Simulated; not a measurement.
# O2SeGd2, B3LYP: a self-consistent calculation at fixed positions

Program: an electronic-structure code (development build), plane waves with its own PAW datasets. The cell is a known structure type with other elements put in, at an estimated volume. It was generated, and needn't be a real material.

## Input

Lengths are in Å, energies in eV and positions fractional. Keys for the starting density, mixing and convergence are left out.

```yaml
crystal:
  lattice:
    - [0.0, 3.91545, 0.0]
    - [3.91545, 0.0, 0.0]
    - [1.957725, 1.957725, -6.192379]
  atoms:
    - { symbol: O, position: [0.25, 0.75, 0.5] }
    - { symbol: O, position: [0.75, 0.25, 0.5] }
    - { symbol: Se, position: [0.0, 0.0, 0.0] }
    - { symbol: Gd, position: [0.33933, 0.33933, 0.32134], spin: 7.0 }
    - { symbol: Gd, position: [0.66067, 0.66067, 0.67866], spin: -7.0 }
kpoints:
  mp_grid: { grid: [3, 3, 2], shift: [0, 0, 0] }
magnetization:
  spin_polarized: true
scf:
  occupations: { method: fermi_dirac, width: 0.0134 }
hamiltonian:
  pseudopotentials: { kind: paw }
  xc: b3lyp
basis:
  ecutwfc: 420
```

## Result

The hybrid ran on the mesh above. Its free energy and density were then corrected to a 5×5×3 mesh, by adding the change that a BLYP run showed between the two meshes.

- Free energy: -25321.9821 eV per cell, -5064.3964 eV per atom (its zero depends on the PAW datasets)
- Valence electrons: 64
- k-points at the start of the run: 8
- Spin: collinear
- Total spin moment of the cell: about 0.0 μB

Electrons near each atom are the smooth valence density's integral over a sphere (radii in Å: O 0.95, Se 1.40, Gd 1.40). The spheres may overlap, only waves up to 11 Å⁻¹ are summed, and the values aren't ionic charges. The spin moments are the program's own, from other spheres that don't overlap.

| Atom | Electrons | Spin moment, μB |
|---|---|---|
| O 1 | 5.83 | 0.00 |
| O 2 | 5.83 | 0.00 |
| Se 3 | 15.06 | 0.00 |
| Gd 4 | 15.75 | 6.84 |
| Gd 5 | 15.75 | -6.84 |

Long-wave Fourier components of the smooth valence density, as its integral over the cell times exp(-iG·r), in electrons:

| h k l | d, Å | Re | Im |
|---|---|---|---|
| 0 0 1 | 6.192 | -10.1 | 0.00 |
| 0 1 0 | 3.733 | -0.47 | 0.00 |
| 0 1 1 | 3.733 | -0.47 | 0.00 |
| 1 0 0 | 3.733 | -0.47 | 0.00 |
| 1 0 1 | 3.733 | -0.47 | 0.00 |
| 0 0 2 | 3.096 | 7.24 | 0.00 |
| 0 1 2 | 2.841 | 30.3 | 0.00 |
| 0 1 -1 | 2.841 | 30.3 | 0.00 |
| 1 0 2 | 2.841 | 30.3 | 0.00 |
| 1 0 -1 | 2.841 | 30.3 | 0.00 |
| 1 1 1 | 2.769 | 20.9 | 0.00 |
| 1 -1 0 | 2.769 | 20.9 | 0.00 |
| 1 1 0 | 2.527 | 10.0 | 0.00 |
| 1 1 2 | 2.527 | 10.0 | 0.00 |

This state isn't known to be the ground state.
